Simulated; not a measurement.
# Pd2Co2O4, a composed functional: a self-consistent calculation at fixed positions

Program: an electronic-structure code (development build), plane waves with its own PAW datasets. The cell is strained, with displaced atoms. It was generated, and needn't be a real material.

## Input

Lengths are in Å, energies in eV and positions fractional. Keys for the starting density, mixing and convergence are left out.

```yaml
crystal:
  lattice:
    - [4.277987, 2.420824, -0.003029]
    - [-1.42619, 2.42116, 0.05458]
    - [1.365653, 0.904132, 5.82547]
  atoms:
    - { symbol: Pd, position: [0.986674, 0.981714, 0.006632] }
    - { symbol: Pd, position: [0.501831, 0.465055, 0.001318] }
    - { symbol: Co, position: [0.974943, 0.501117, 0.523585] }
    - { symbol: Co, position: [0.49729, 0.998514, 0.505832] }
    - { symbol: O, position: [0.390354, 0.510531, 0.336229] }
    - { symbol: O, position: [0.908282, 0.997437, 0.330011] }
    - { symbol: O, position: [0.1249, 0.92381, 0.676327] }
    - { symbol: O, position: [0.601554, 0.45176, 0.655316] }
kpoints:
  mp_grid: { grid: [4, 6, 3], shift: [0.5, 0.0, 0.0] }
magnetization:
  spin_polarized: false
scf:
  occupations: { method: cold, width: 0.0969 }
  lower_state_search: "off"
hamiltonian:
  pseudopotentials: { kind: paw }
  xc: { exchange: { slater: 0.64, b88: 0.36 }, correlation: pbe }
basis:
  ecutwfc: 420
```

## Result

- Free energy: -26084.1104 eV per cell, -3260.5138 eV per atom (its zero depends on the PAW datasets)
- Energy extrapolated to zero smearing: -26084.1096 eV per cell
- Valence electrons: 94
- k-points at the start of the run: 36
- Spin: not polarised

Electrons near each atom are the smooth valence density's integral over a sphere (radii in Å: Pd 1.40, Co 1.39, O 0.95). The spheres may overlap, only waves up to 11 Å⁻¹ are summed, and the values aren't ionic charges.

| Atom | Electrons |
|---|---|
| Pd 1 | 17.65 |
| Pd 2 | 17.47 |
| Co 3 | 18.10 |
| Co 4 | 18.44 |
| O 5 | 5.68 |
| O 6 | 5.70 |
| O 7 | 5.74 |
| O 8 | 5.81 |

Long-wave Fourier components of the smooth valence density, as its integral over the cell times exp(-iG·r), in electrons:

| h k l | d, Å | Re | Im |
|---|---|---|---|
| 0 0 1 | 5.823 | -10.1 | 1.97 |
| 1 0 0 | 4.732 | -0.39 | 2.39 |
| 1 0 1 | 4.282 | 0.99 | 0.19 |
| 1 0 -1 | 3.266 | 0.74 | -0.92 |
| 0 0 2 | 2.912 | 38.3 | -5.59 |
| 1 0 2 | 2.847 | -0.61 | 1.09 |
| 0 1 0 | 2.808 | -0.09 | 0.10 |
| 0 1 1 | 2.569 | 0.34 | -3.21 |
| 0 1 -1 | 2.491 | 1.04 | 0.15 |
| 1 -1 0 | 2.444 | 5.80 | -6.41 |
| 2 0 1 | 2.433 | 7.38 | -1.81 |
| 1 1 0 | 2.386 | 9.14 | 3.64 |
| 2 0 0 | 2.366 | 42.5 | 4.81 |
| 1 1 1 | 2.352 | 38.7 | 3.01 |

This state isn't known to be the ground state.
